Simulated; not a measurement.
# BeRh4As2, revPBE: a self-consistent calculation at fixed positions

Program: an electronic-structure code (development build), plane waves with its own PAW datasets. The cell is a known structure type with other elements put in, then strained and with its atoms displaced. It was generated, and needn't be a real material.

## Input

Lengths are in Å, energies in eV and positions fractional. Keys for the starting density, mixing and convergence are left out.

```yaml
crystal:
  lattice:
    - [2.285916, 3.98492, -0.073773]
    - [-2.357079, 4.026006, -0.074502]
    - [0.024825, -2.799906, 6.945322]
  atoms:
    - { symbol: Be, position: [0.991092, 0.997461, 0.994898] }
    - { symbol: Rh, position: [0.37729, 0.383523, 0.128636] }
    - { symbol: Rh, position: [0.626794, 0.619153, 0.870984] }
    - { symbol: As, position: [0.081857, 0.080274, 0.238422] }
    - { symbol: As, position: [0.909563, 0.916943, 0.759747] }
    - { symbol: Rh, position: [0.210992, 0.204278, 0.626812] }
    - { symbol: Rh, position: [0.79161, 0.796185, 0.37601] }
kpoints:
  mp_grid: { grid: [5, 5, 3], shift: [0.5, 0.5, 0.5] }
magnetization:
  spin_polarized: false
scf:
  occupations: { method: fermi_dirac }
  lower_state_search: "off"
hamiltonian:
  pseudopotentials: { kind: paw }
  xc: revpbe
basis:
  ecutwfc: 420
```

## Result

- Free energy: -35440.4231 eV per cell, -5062.9176 eV per atom (its zero depends on the PAW datasets)
- Energy extrapolated to zero smearing: -35440.3189 eV per cell
- Valence electrons: 100
- k-points at the start of the run: 38
- Spin: not polarised

Electrons near each atom are the smooth valence density's integral over a sphere (radii in Å: Be 1.31, Rh 1.40, As 1.40). The spheres may overlap, only waves up to 11 Å⁻¹ are summed, and the values aren't ionic charges.

| Atom | Electrons |
|---|---|
| Be 1 | 4.79 |
| Rh 2 | 15.87 |
| Rh 3 | 15.87 |
| As 4 | 14.29 |
| As 5 | 14.36 |
| Rh 6 | 15.85 |
| Rh 7 | 15.84 |

Long-wave Fourier components of the smooth valence density, as its integral over the cell times exp(-iG·r), in electrons:

| h k l | d, Å | Re | Im |
|---|---|---|---|
| 0 0 1 | 6.892 | 2.95 | 0.28 |
| 0 1 0 | 3.958 | 9.62 | 0.35 |
| 1 1 -1 | 3.958 | 10.3 | 1.07 |
| 1 0 0 | 3.900 | 9.11 | 0.78 |
| 0 1 -1 | 3.793 | -9.09 | -0.14 |
| 1 0 -1 | 3.742 | -6.95 | 0.27 |
| 1 1 0 | 3.687 | -7.88 | 0.65 |
| 0 0 2 | 3.446 | -21.8 | -0.18 |
| 1 1 -2 | 3.224 | -17.8 | 0.45 |
| 0 1 1 | 3.158 | -19.7 | -0.03 |
| 1 0 1 | 3.128 | -19.4 | -0.16 |
| 0 1 -2 | 2.920 | 19.7 | 0.17 |
| 1 0 -2 | 2.897 | 20.7 | -0.30 |
| 1 1 1 | 2.824 | 19.5 | -1.28 |

This state isn't known to be the ground state.
